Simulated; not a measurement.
# Sr2Ag2O2, PBE with spin-orbit coupling: a self-consistent calculation at fixed positions

Program: an electronic-structure code (development build), plane waves with its own PAW datasets. The cell is a known structure type with other elements put in, at an estimated volume. It was generated, and needn't be a real material.

## Input

Lengths are in Å, energies in eV and positions fractional. Keys for the starting density, mixing and convergence are left out.

```yaml
crystal:
  lattice:
    - [4.376076, 0.0, 0.0]
    - [-2.188038, 3.789793, 0.0]
    - [0.0, 0.0, 7.610566]
  atoms:
    - { symbol: Sr, position: [0.0, 0.0, 0.0] }
    - { symbol: Sr, position: [0.0, 0.0, 0.5] }
    - { symbol: Ag, position: [0.3333, 0.6667, 0.25] }
    - { symbol: Ag, position: [0.6666, 0.3333, 0.75] }
    - { symbol: O, position: [0.3333, 0.6667, 0.75] }
    - { symbol: O, position: [0.6666, 0.3333, 0.25] }
kpoints:
  mp_grid: { grid: [5, 5, 3], shift: [0.0, 0.0, 0.0] }
magnetization:
  noncollinear: true
  spin_orbit: true
scf:
  occupations: { method: fermi_dirac }
hamiltonian:
  pseudopotentials: { kind: paw_fr }
  xc: pbe
basis:
  ecutwfc: 420
```

## Result

- Free energy: -23409.5583 eV per cell, -3901.5930 eV per atom (its zero depends on the PAW datasets)
- Energy extrapolated to zero smearing: -23409.5100 eV per cell
- Valence electrons: 70
- k-points at the start of the run: 18
- Spin: spinor wavefunctions, with every site's spin moment under 0.01 μB

Electrons near each atom are the smooth valence density's integral over a sphere (radii in Å: Sr 1.40, Ag 1.40, O 0.95). The spheres may overlap, only waves up to 11 Å⁻¹ are summed, and the values aren't ionic charges.

| Atom | Electrons |
|---|---|
| Sr 1 | 8.00 |
| Sr 2 | 8.00 |
| Ag 3 | 18.03 |
| Ag 4 | 18.03 |
| O 5 | 5.39 |
| O 6 | 5.39 |

Long-wave Fourier components of the smooth valence density, as its integral over the cell times exp(-iG·r), in electrons:

| h k l | d, Å | Re | Im |
|---|---|---|---|
| 0 0 2 | 3.805 | -27.7 | 0.00 |
| 0 1 0 | 3.790 | -7.98 | 0.00 |
| 1 0 0 | 3.790 | -7.99 | -0.01 |
| 1 -1 0 | 3.790 | -7.99 | -0.01 |
| 0 1 1 | 3.393 | 15.4 | 0.00 |
| 0 1 -1 | 3.393 | -15.4 | 0.00 |
| 1 0 1 | 3.393 | -15.4 | 0.00 |
| 1 0 -1 | 3.393 | 15.4 | 0.00 |
| 1 -1 1 | 3.393 | 15.4 | 0.00 |
| 1 -1 -1 | 3.393 | -15.4 | 0.00 |
| 0 1 2 | 2.685 | 23.7 | 0.00 |
| 0 1 -2 | 2.685 | 23.7 | 0.00 |
| 1 0 2 | 2.685 | 23.7 | 0.00 |
| 1 0 -2 | 2.685 | 23.7 | 0.00 |

This state isn't known to be the ground state.
